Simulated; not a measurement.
# Dy2La4Ga6, PBEsol: a self-consistent calculation at fixed positions

Program: an electronic-structure code (development build), plane waves with its own PAW datasets. The cell is a known structure type with other elements put in, at an estimated volume. It was generated, and needn't be a real material.

## Input

Lengths are in Å, energies in eV and positions fractional. Keys for the starting density, mixing and convergence are left out.

```yaml
crystal:
  lattice:
    - [5.844949, 0.0, 0.0]
    - [-2.922475, 5.06188, 0.0]
    - [0.0, 0.0, 8.945855]
  atoms:
    - { symbol: Dy, position: [0.0, 0.0, 0.0] }
    - { symbol: Dy, position: [0.0, 0.0, 0.5] }
    - { symbol: La, position: [0.66667, 0.33333, 0.55235] }
    - { symbol: La, position: [0.33334, 0.66667, 0.05235] }
    - { symbol: La, position: [0.66667, 0.33333, 0.94765] }
    - { symbol: La, position: [0.33333, 0.66666, 0.44765] }
    - { symbol: Ga, position: [0.3178, 0.1589, 0.25] }
    - { symbol: Ga, position: [0.1589, 0.3178, 0.75] }
    - { symbol: Ga, position: [0.8411, 0.1589, 0.25] }
    - { symbol: Ga, position: [0.6822, 0.8411, 0.75] }
    - { symbol: Ga, position: [0.8411, 0.6822, 0.25] }
    - { symbol: Ga, position: [0.1589, 0.8411, 0.75] }
kpoints:
  mp_grid: { grid: [4, 4, 2], shift: [0.0, 0.0, 0.0] }
magnetization:
  spin_polarized: false
scf:
  occupations: { method: fermi_dirac }
  lower_state_search: "off"
hamiltonian:
  pseudopotentials: { kind: paw }
  xc: pbesol
basis:
  ecutwfc: 420
```

## Result

- Free energy: -68095.7231 eV per cell, -5674.6436 eV per atom (its zero depends on the PAW datasets)
- Energy extrapolated to zero smearing: -68094.9478 eV per cell
- Valence electrons: 162
- k-points at the start of the run: 8
- Spin: not polarised

Electrons near each atom are the smooth valence density's integral over a sphere (radii in Å: Dy 1.40, La 1.40, Ga 1.40). The spheres may overlap, only waves up to 11 Å⁻¹ are summed, and the values aren't ionic charges.

| Atom | Electrons |
|---|---|
| Dy 1 | 18.26 |
| Dy 2 | 18.26 |
| La 3 | 8.33 |
| La 4 | 8.33 |
| La 5 | 8.33 |
| La 6 | 8.33 |
| Ga 7 | 12.14 |
| Ga 8 | 12.14 |
| Ga 9 | 12.14 |
| Ga 10 | 12.14 |
| Ga 11 | 12.14 |
| Ga 12 | 12.14 |

Long-wave Fourier components of the smooth valence density, as its integral over the cell times exp(-iG·r), in electrons:

| h k l | d, Å | Re | Im |
|---|---|---|---|
| 0 1 0 | 5.062 | 33.5 | 0.00 |
| 1 0 0 | 5.062 | 33.5 | 0.00 |
| 1 -1 0 | 5.062 | 33.5 | 0.00 |
| 0 0 2 | 4.473 | -12.0 | 0.00 |
| 0 1 1 | 4.405 | -9.37 | 0.00 |
| 0 1 -1 | 4.405 | 9.37 | 0.00 |
| 1 0 1 | 4.405 | 9.37 | 0.00 |
| 1 0 -1 | 4.405 | -9.37 | 0.00 |
| 1 -1 1 | 4.405 | -9.37 | 0.00 |
| 1 -1 -1 | 4.405 | 9.37 | 0.00 |
| 0 1 2 | 3.352 | 6.78 | 0.00 |
| 0 1 -2 | 3.352 | 6.78 | 0.00 |
| 1 0 2 | 3.352 | 6.78 | 0.00 |
| 1 0 -2 | 3.352 | 6.78 | 0.00 |

This state isn't known to be the ground state.
